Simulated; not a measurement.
# CoPtGa2, r2SCAN: a self-consistent calculation at fixed positions

Program: an electronic-structure code (development build), plane waves with its own PAW datasets. The cell is a known structure type with other elements put in, then strained and with its atoms displaced. It was generated, and needn't be a real material.

## Input

Lengths are in Å, energies in eV and positions fractional. Keys for the starting density, mixing and convergence are left out.

```yaml
crystal:
  lattice:
    - [-0.003355, 2.982231, 2.9844]
    - [2.939524, 0.019717, 2.961329]
    - [2.91437, 2.934005, 0.044871]
  atoms:
    - { symbol: Co, position: [0.018017, 0.979257, 0.986844] }
    - { symbol: Pt, position: [0.489015, 0.530992, 0.543428] }
    - { symbol: Ga, position: [0.248967, 0.223684, 0.254514] }
    - { symbol: Ga, position: [0.773751, 0.755624, 0.714201] }
kpoints:
  mp_grid: { grid: [5, 5, 5], shift: [0.0, 0.0, 0.0] }
magnetization:
  spin_polarized: false
scf:
  occupations: { method: fermi_dirac }
  lower_state_search: "off"
hamiltonian:
  pseudopotentials: { kind: paw }
  xc: r2scan
basis:
  ecutwfc: 500
```

## Result

- Free energy: -25249.3754 eV per cell, -6312.3438 eV per atom (its zero depends on the PAW datasets)
- Energy extrapolated to zero smearing: -25249.3250 eV per cell
- Valence electrons: 61
- k-points at the start of the run: 63
- Spin: not polarised

Electrons near each atom are the smooth valence density's integral over a sphere (radii in Å: Co 1.39, Pt 1.40, Ga 1.40). The spheres may overlap, only waves up to 11 Å⁻¹ are summed, and the values aren't ionic charges.

| Atom | Electrons |
|---|---|
| Co 1 | 17.08 |
| Pt 2 | 17.44 |
| Ga 3 | 12.71 |
| Ga 4 | 12.67 |

Long-wave Fourier components of the smooth valence density, as its integral over the cell times exp(-iG·r), in electrons:

| h k l | d, Å | Re | Im |
|---|---|---|---|
| 1 0 0 | 3.426 | 2.78 | -2.49 |
| 1 1 1 | 3.421 | 1.23 | 6.01 |
| 0 1 0 | 3.391 | 3.41 | 4.24 |
| 0 0 1 | 3.352 | -0.62 | 4.12 |
| 1 1 0 | 2.950 | 5.50 | -1.02 |
| 1 0 1 | 2.948 | 5.09 | -3.06 |
| 0 1 1 | 2.929 | 4.05 | -5.11 |
| 2 1 1 | 2.110 | 30.9 | -2.09 |
| 1 -1 0 | 2.088 | 30.5 | -2.56 |
| 1 2 1 | 2.086 | 29.3 | 0.67 |
| 1 0 -1 | 2.070 | 29.8 | -2.02 |
| 1 1 2 | 2.067 | 28.8 | 0.30 |
| 0 1 -1 | 2.061 | 30.3 | 0.52 |
| 2 0 1 | 1.791 | 3.15 | -0.51 |

This state isn't known to be the ground state.
